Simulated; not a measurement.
# As4Pa2, r2SCAN: a self-consistent calculation at fixed positions

Program: an electronic-structure code (development build), plane waves with its own PAW datasets. The cell matches entry 8000223 of the Crystallography Open Database, at 1.009 times its volume per atom.

## Input

Lengths are in Å, energies in eV and positions fractional. Keys for the starting density, mixing and convergence are left out.

```yaml
crystal:
  lattice:
    - [3.979414, 0.0, 0.0]
    - [0.0, 3.979414, 0.0]
    - [0.0, 0.0, 8.150378]
  atoms:
    - { symbol: As, position: [0.0, 0.5, 0.33] }
    - { symbol: As, position: [0.5, 0.0, 0.67] }
    - { symbol: As, position: [0.0, 0.0, 0.0] }
    - { symbol: As, position: [0.5, 0.5, 0.0] }
    - { symbol: Pa, position: [0.0, 0.5, 0.735] }
    - { symbol: Pa, position: [0.5, 0.0, 0.265] }
kpoints:
  mp_grid: { grid: [5, 5, 3], shift: [0.0, 0.0, 0.5] }
magnetization:
  spin_polarized: false
scf:
  occupations: { method: cold, width: 0.0363 }
  lower_state_search: "off"
hamiltonian:
  pseudopotentials: { kind: paw }
  xc: r2scan
basis:
  ecutwfc: 500
```

## Result

- Free energy: -46779.3207 eV per cell, -7796.5535 eV per atom (its zero depends on the PAW datasets)
- Energy extrapolated to zero smearing: -46779.3207 eV per cell
- Valence electrons: 86
- k-points at the start of the run: 12
- Spin: not polarised

Electrons near each atom are the smooth valence density's integral over a sphere (radii in Å: As 1.40, Pa 1.40). The spheres may overlap, only waves up to 11 Å⁻¹ are summed, and the values aren't ionic charges.

| Atom | Electrons |
|---|---|
| As 1 | 14.32 |
| As 2 | 14.32 |
| As 3 | 14.22 |
| As 4 | 14.22 |
| Pa 5 | 9.70 |
| Pa 6 | 9.70 |

Long-wave Fourier components of the smooth valence density, as its integral over the cell times exp(-iG·r), in electrons:

| h k l | d, Å | Re | Im |
|---|---|---|---|
| 0 0 1 | 8.150 | 12.5 | 0.00 |
| 0 0 2 | 4.075 | -3.24 | 0.00 |
| 0 1 1 | 3.576 | 0.00 | 7.52 |
| 0 1 -1 | 3.576 | 0.00 | -7.52 |
| 1 0 1 | 3.576 | 0.00 | -7.52 |
| 1 0 -1 | 3.576 | 0.00 | 7.52 |
| 0 1 2 | 2.847 | 0.00 | -15.1 |
| 0 1 -2 | 2.847 | 0.00 | 15.1 |
| 1 0 2 | 2.847 | 0.00 | 15.1 |
| 1 0 -2 | 2.847 | 0.00 | -15.1 |
| 1 1 0 | 2.814 | -8.12 | 0.00 |
| 1 -1 0 | 2.814 | -8.12 | 0.00 |
| 0 0 3 | 2.717 | 39.5 | 0.00 |
| 1 1 1 | 2.660 | 28.1 | 0.00 |

This state isn't known to be the ground state.
